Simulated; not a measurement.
# CrMoC3Er2, RPBE: a self-consistent calculation at fixed positions

Program: an electronic-structure code (development build), plane waves with its own PAW datasets. The cell is a crystal's, with a point defect. It was generated, and needn't be a real material.

## Input

Lengths are in Å, energies in eV and positions fractional. Keys for the starting density, mixing and convergence are left out.

```yaml
crystal:
  lattice:
    - [-0.005673, 3.346106, -0.003823]
    - [5.731667, -1.682962, 0.070643]
    - [1.965485, 0.002562, -5.340821]
  atoms:
    - { symbol: Cr, position: [0.154511, 0.285446, 0.646209] }
    - { symbol: Mo, position: [0.731836, 0.695318, 0.33139] }
    - { symbol: C, position: [0.996988, 0.993648, 0.03047] }
    - { symbol: Er, position: [0.477411, 0.823514, 0.802826] }
    - { symbol: Er, position: [0.591473, 0.184064, 0.18571] }
    - { symbol: C, position: [0.743721, 0.491213, 0.771168] }
    - { symbol: C, position: [0.317069, 0.502282, 0.242119] }
kpoints:
  mp_grid: { grid: [6, 4, 4], shift: [0.0, 0.5, 0.0] }
magnetization:
  spin_polarized: false
scf:
  occupations: { method: gaussian, width: 0.0131 }
  lower_state_search: "off"
hamiltonian:
  pseudopotentials: { kind: paw }
  xc: rpbe
basis:
  ecutwfc: 420
```

## Result

- Free energy: -33294.0708 eV per cell, -4756.2958 eV per atom (its zero depends on the PAW datasets)
- Energy extrapolated to zero smearing: -33294.0689 eV per cell
- Valence electrons: 84
- k-points at the start of the run: 48
- Spin: not polarised

Electrons near each atom are the smooth valence density's integral over a sphere (radii in Å: Cr 1.40, Mo 1.40, C 1.06, Er 1.40). The spheres may overlap, only waves up to 11 Å⁻¹ are summed, and the values aren't ionic charges.

| Atom | Electrons |
|---|---|
| Cr 1 | 13.30 |
| Mo 2 | 13.31 |
| C 3 | 3.86 |
| Er 4 | 20.15 |
| Er 5 | 20.25 |
| C 6 | 3.51 |
| C 7 | 4.09 |

Long-wave Fourier components of the smooth valence density, as its integral over the cell times exp(-iG·r), in electrons:

| h k l | d, Å | Re | Im |
|---|---|---|---|
| 0 1 0 | 5.400 | 6.11 | -1.50 |
| 0 0 1 | 5.364 | 4.71 | -0.49 |
| 0 1 1 | 4.663 | -1.04 | 2.23 |
| 0 1 -1 | 3.295 | 20.7 | -0.05 |
| 1 -1 0 | 3.200 | -2.97 | 9.26 |
| 1 0 0 | 3.193 | -21.7 | 6.47 |
| 1 0 1 | 2.874 | 7.29 | 6.55 |
| 1 -1 -1 | 2.873 | 8.31 | -3.24 |
| 0 2 1 | 2.820 | -23.5 | -1.67 |
| 0 1 2 | 2.804 | -31.5 | -3.67 |
| 0 2 0 | 2.700 | -24.0 | 0.55 |
| 0 0 2 | 2.682 | -27.8 | -4.44 |
| 1 -1 1 | 2.638 | -30.9 | -1.85 |
| 1 0 -1 | 2.629 | -25.1 | 0.79 |

This state isn't known to be the ground state.
